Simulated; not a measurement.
# BiNCa3, PBE: a self-consistent calculation at fixed positions

Program: an electronic-structure code (development build), plane waves with its own PAW datasets. The cell is a known structure type with other elements put in, at an estimated volume. It was generated, and needn't be a real material.

## Input

Lengths are in Å, energies in eV and positions fractional. Keys for the starting density, mixing and convergence are left out.

```yaml
crystal:
  lattice:
    - [4.908734, 0.0, 0.0]
    - [0.0, 4.908734, 0.0]
    - [0.0, 0.0, 4.908734]
  atoms:
    - { symbol: Bi, position: [0.5, 0.5, 0.5] }
    - { symbol: "N", position: [0.0, 0.0, 0.0] }
    - { symbol: Ca, position: [0.0, 0.5, 0.5] }
    - { symbol: Ca, position: [0.5, 0.0, 0.5] }
    - { symbol: Ca, position: [0.5, 0.5, 0.0] }
kpoints:
  mp_grid: { grid: [4, 4, 4], shift: [0.0, 0.0, 0.0] }
magnetization:
  spin_polarized: false
scf:
  occupations: { method: fermi_dirac, width: 0.0314 }
  lower_state_search: "off"
hamiltonian:
  pseudopotentials: { kind: paw }
  xc: pbe
basis:
  ecutwfc: 420
```

## Result

- Free energy: -18221.6277 eV per cell, -3644.3255 eV per atom (its zero depends on the PAW datasets)
- Energy extrapolated to zero smearing: -18221.6268 eV per cell
- Valence electrons: 50
- k-points at the start of the run: 10
- Spin: not polarised

Electrons near each atom are the smooth valence density's integral over a sphere (radii in Å: Bi 1.40, N 1.02, Ca 1.40). The spheres may overlap, only waves up to 11 Å⁻¹ are summed, and the values aren't ionic charges.

| Atom | Electrons |
|---|---|
| Bi 1 | 13.95 |
| N 2 | 4.27 |
| Ca 3 | 8.93 |
| Ca 4 | 8.93 |
| Ca 5 | 8.93 |

Long-wave Fourier components of the smooth valence density, as its integral over the cell times exp(-iG·r), in electrons:

| h k l | d, Å | Re | Im |
|---|---|---|---|
| 0 0 1 | 4.909 | -14.8 | 0.00 |
| 0 1 0 | 4.909 | -14.8 | 0.00 |
| 1 0 0 | 4.909 | -14.8 | 0.00 |
| 0 1 1 | 3.471 | 6.94 | 0.00 |
| 0 1 -1 | 3.471 | 6.94 | 0.00 |
| 1 0 1 | 3.471 | 6.94 | 0.00 |
| 1 0 -1 | 3.471 | 6.94 | 0.00 |
| 1 1 0 | 3.471 | 6.94 | 0.00 |
| 1 -1 0 | 3.471 | 6.94 | 0.00 |
| 1 1 1 | 2.834 | 11.9 | 0.00 |
| 1 1 -1 | 2.834 | 11.9 | 0.00 |
| 1 -1 1 | 2.834 | 11.9 | 0.00 |
| 1 -1 -1 | 2.834 | 11.9 | 0.00 |
| 0 0 2 | 2.454 | 22.7 | 0.00 |

This state isn't known to be the ground state.
